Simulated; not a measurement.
# Ga3LaPd2, a composed functional: a self-consistent calculation at fixed positions

Program: an electronic-structure code (development build), plane waves with its own PAW datasets. The cell is strained, with displaced atoms. It was generated, and needn't be a real material.

## Input

Lengths are in Å, energies in eV and positions fractional. Keys for the starting density, mixing and convergence are left out.

```yaml
crystal:
  lattice:
    - [5.573632, 0.089044, -0.102152]
    - [-2.709701, 4.761039, -0.000836]
    - [-0.080234, -0.047082, 4.309928]
  atoms:
    - { symbol: Ga, position: [0.522415, 0.011522, 0.483753] }
    - { symbol: Ga, position: [0.506801, 0.50991, 0.512974] }
    - { symbol: Ga, position: [0.99109, 0.483549, 0.489533] }
    - { symbol: La, position: [0.049656, 0.022418, 0.009321] }
    - { symbol: Pd, position: [0.353278, 0.709221, 0.99482] }
    - { symbol: Pd, position: [0.670166, 0.352029, 0.976995] }
kpoints:
  mp_grid: { grid: [2, 2, 3], shift: [0, 0, 0] }
magnetization:
  spin_polarized: false
scf:
  occupations: { method: fermi_dirac, width: 0.0784 }
hamiltonian:
  pseudopotentials: { kind: paw }
  xc:
    exchange: hjs_pbesol
    correlation: pbesol
    exx: { coeff: 0.254, omega: 0.231 }
basis:
  ecutwfc: 420
```

## Result

The hybrid ran on the mesh above. Its free energy and density were then corrected to a 4×4×4 mesh, by adding the change that a PBEsol run showed between the two meshes.

- Free energy: -31315.5515 eV per cell, -5219.2586 eV per atom (its zero depends on the PAW datasets)
- Valence electrons: 86
- k-points at the start of the run: 8
- Spin: not polarised

Electrons near each atom are the smooth valence density's integral over a sphere (radii in Å: Ga 1.40, La 1.40, Pd 1.40). The spheres may overlap, only waves up to 11 Å⁻¹ are summed, and the values aren't ionic charges.

| Atom | Electrons |
|---|---|
| Ga 1 | 12.13 |
| Ga 2 | 12.10 |
| Ga 3 | 12.05 |
| La 4 | 8.12 |
| Pd 5 | 17.41 |
| Pd 6 | 17.47 |

Long-wave Fourier components of the smooth valence density, as its integral over the cell times exp(-iG·r), in electrons:

| h k l | d, Å | Re | Im |
|---|---|---|---|
| 1 0 0 | 4.885 | -20.7 | 1.67 |
| 0 1 0 | 4.803 | -16.9 | 0.25 |
| 1 -1 0 | 4.753 | -19.6 | -1.55 |
| 0 0 1 | 4.307 | 3.33 | 1.27 |
| 1 0 -1 | 3.301 | 1.41 | -0.98 |
| 0 1 -1 | 3.240 | 2.51 | 5.18 |
| 1 -1 -1 | 3.225 | -0.36 | -4.57 |
| 0 1 1 | 3.174 | 4.06 | 0.10 |
| 1 0 1 | 3.164 | -1.08 | -4.44 |
| 1 -1 1 | 3.159 | 2.28 | -2.31 |
| 1 1 0 | 2.814 | 15.7 | -7.78 |
| 2 -1 0 | 2.784 | 15.9 | -2.23 |
| 1 -2 0 | 2.739 | 15.0 | 4.49 |
| 2 0 0 | 2.442 | 17.9 | -2.33 |

This state isn't known to be the ground state.
